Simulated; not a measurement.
# CCd, a composed functional: a self-consistent calculation at fixed positions

Program: an electronic-structure code (development build), plane waves with its own PAW datasets. The cell is a known structure type with other elements put in, at an estimated volume. It was generated, and needn't be a real material.

## Input

Lengths are in Å, energies in eV and positions fractional. Keys for the starting density, mixing and convergence are left out.

```yaml
crystal:
  lattice:
    - [0.0, 2.568417, 2.568417]
    - [2.568417, 0.0, 2.568417]
    - [2.568417, 2.568417, 0.0]
  atoms:
    - { symbol: C, position: [0.5, 0.5, 0.5] }
    - { symbol: Cd, position: [0.0, 0.0, 0.0] }
kpoints:
  mp_grid: { grid: [6, 6, 6], shift: [0.0, 0.0, 0.0] }
magnetization:
  spin_polarized: false
scf:
  occupations: { method: cold, width: 0.0909 }
  lower_state_search: "off"
hamiltonian:
  pseudopotentials: { kind: paw }
  xc:
    exchange: { pbe: { weight: 1.0, kappa: 1.129, mu: 0.2438 } }
    correlation: pbe
basis:
  ecutwfc: 420
```

## Result

- Free energy: -8528.2662 eV per cell, -4264.1331 eV per atom (its zero depends on the PAW datasets)
- Energy extrapolated to zero smearing: -8528.2649 eV per cell
- Valence electrons: 24
- k-points at the start of the run: 16
- Spin: not polarised

Electrons near each atom are the smooth valence density's integral over a sphere (radii in Å: C 1.06, Cd 1.40). The spheres may overlap, only waves up to 11 Å⁻¹ are summed, and the values aren't ionic charges.

| Atom | Electrons |
|---|---|
| C 1 | 3.24 |
| Cd 2 | 18.61 |

Long-wave Fourier components of the smooth valence density, as its integral over the cell times exp(-iG·r), in electrons:

| h k l | d, Å | Re | Im |
|---|---|---|---|
| 0 0 1 | 2.966 | 11.1 | 0.00 |
| 0 1 0 | 2.966 | 11.1 | 0.00 |
| 1 0 0 | 2.966 | 11.1 | 0.00 |
| 1 1 1 | 2.966 | 11.1 | 0.00 |
| 0 1 1 | 2.568 | 13.8 | 0.00 |
| 1 0 1 | 2.568 | 13.8 | 0.00 |
| 1 1 0 | 2.568 | 13.8 | 0.00 |
| 0 1 -1 | 1.816 | 8.96 | 0.00 |
| 1 0 -1 | 1.816 | 8.96 | 0.00 |
| 1 1 2 | 1.816 | 8.96 | 0.00 |
| 1 2 1 | 1.816 | 8.96 | 0.00 |
| 1 -1 0 | 1.816 | 8.96 | 0.00 |
| 2 1 1 | 1.816 | 8.96 | 0.00 |
| 0 1 2 | 1.549 | 5.82 | 0.00 |

This state isn't known to be the ground state.
